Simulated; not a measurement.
# I6P2, PBE: a self-consistent calculation at fixed positions

Program: an electronic-structure code (development build), plane waves with its own PAW datasets. The cell is a crystal's, with a point defect. It was generated, and needn't be a real material.

## Input

Lengths are in Å, energies in eV and positions fractional. Keys for the starting density, mixing and convergence are left out.

```yaml
crystal:
  lattice:
    - [3.867566, 6.271044, -0.275633]
    - [-3.655459, 6.148583, -0.162793]
    - [-0.182561, -4.390801, 7.505477]
  atoms:
    - { symbol: I, position: [0.197737, 0.194528, 0.617461] }
    - { symbol: P, position: [0.82861, 0.791148, 0.384169] }
    - { symbol: I, position: [0.428214, 0.058239, 0.230349] }
    - { symbol: I, position: [0.760278, 0.423032, 0.246871] }
    - { symbol: I, position: [0.01736, 0.758392, 0.265319] }
    - { symbol: P, position: [0.561553, 0.942203, 0.771196] }
    - { symbol: I, position: [0.245994, 0.597545, 0.784315] }
    - { symbol: I, position: [0.95134, 0.250002, 0.753213] }
kpoints:
  mp_grid: { grid: [3, 3, 3], shift: [0.5, 0.5, 0.5] }
magnetization:
  spin_polarized: false
scf:
  occupations: { method: fermi_dirac, width: 0.0585 }
  lower_state_search: "off"
hamiltonian:
  pseudopotentials: { kind: paw }
  xc: pbe
basis:
  ecutwfc: 420
```

## Result

- Free energy: -46581.2852 eV per cell, -5822.6606 eV per atom (its zero depends on the PAW datasets)
- Energy extrapolated to zero smearing: -46581.2790 eV per cell
- Valence electrons: 112
- k-points at the start of the run: 14
- Spin: not polarised

Electrons near each atom are the smooth valence density's integral over a sphere (radii in Å: I 1.40, P 1.39). The spheres may overlap, only waves up to 11 Å⁻¹ are summed, and the values aren't ionic charges.

| Atom | Electrons |
|---|---|
| I 1 | 15.18 |
| P 2 | 5.00 |
| I 3 | 15.03 |
| I 4 | 15.07 |
| I 5 | 15.48 |
| P 6 | 3.99 |
| I 7 | 15.08 |
| I 8 | 15.21 |

Long-wave Fourier components of the smooth valence density, as its integral over the cell times exp(-iG·r), in electrons:

| h k l | d, Å | Re | Im |
|---|---|---|---|
| 0 0 1 | 7.344 | -9.49 | -3.75 |
| 1 0 0 | 6.151 | 19.3 | -12.6 |
| 1 1 -1 | 6.074 | 0.48 | -3.71 |
| 0 1 0 | 6.074 | -0.91 | -12.2 |
| 1 0 -1 | 5.766 | -34.0 | -6.03 |
| 0 1 -1 | 5.521 | -23.3 | 13.3 |
| 1 1 0 | 5.249 | -10.9 | -8.09 |
| 1 1 -2 | 4.264 | 13.5 | -11.0 |
| 0 1 1 | 4.135 | 11.8 | -0.09 |
| 1 0 1 | 4.087 | 16.1 | 13.4 |
| 1 -1 0 | 3.759 | -13.5 | -8.97 |
| 1 0 -2 | 3.758 | -1.75 | -2.22 |
| 0 0 2 | 3.672 | -57.9 | -4.29 |
| 2 1 -1 | 3.670 | -20.5 | 4.59 |

This state isn't known to be the ground state.
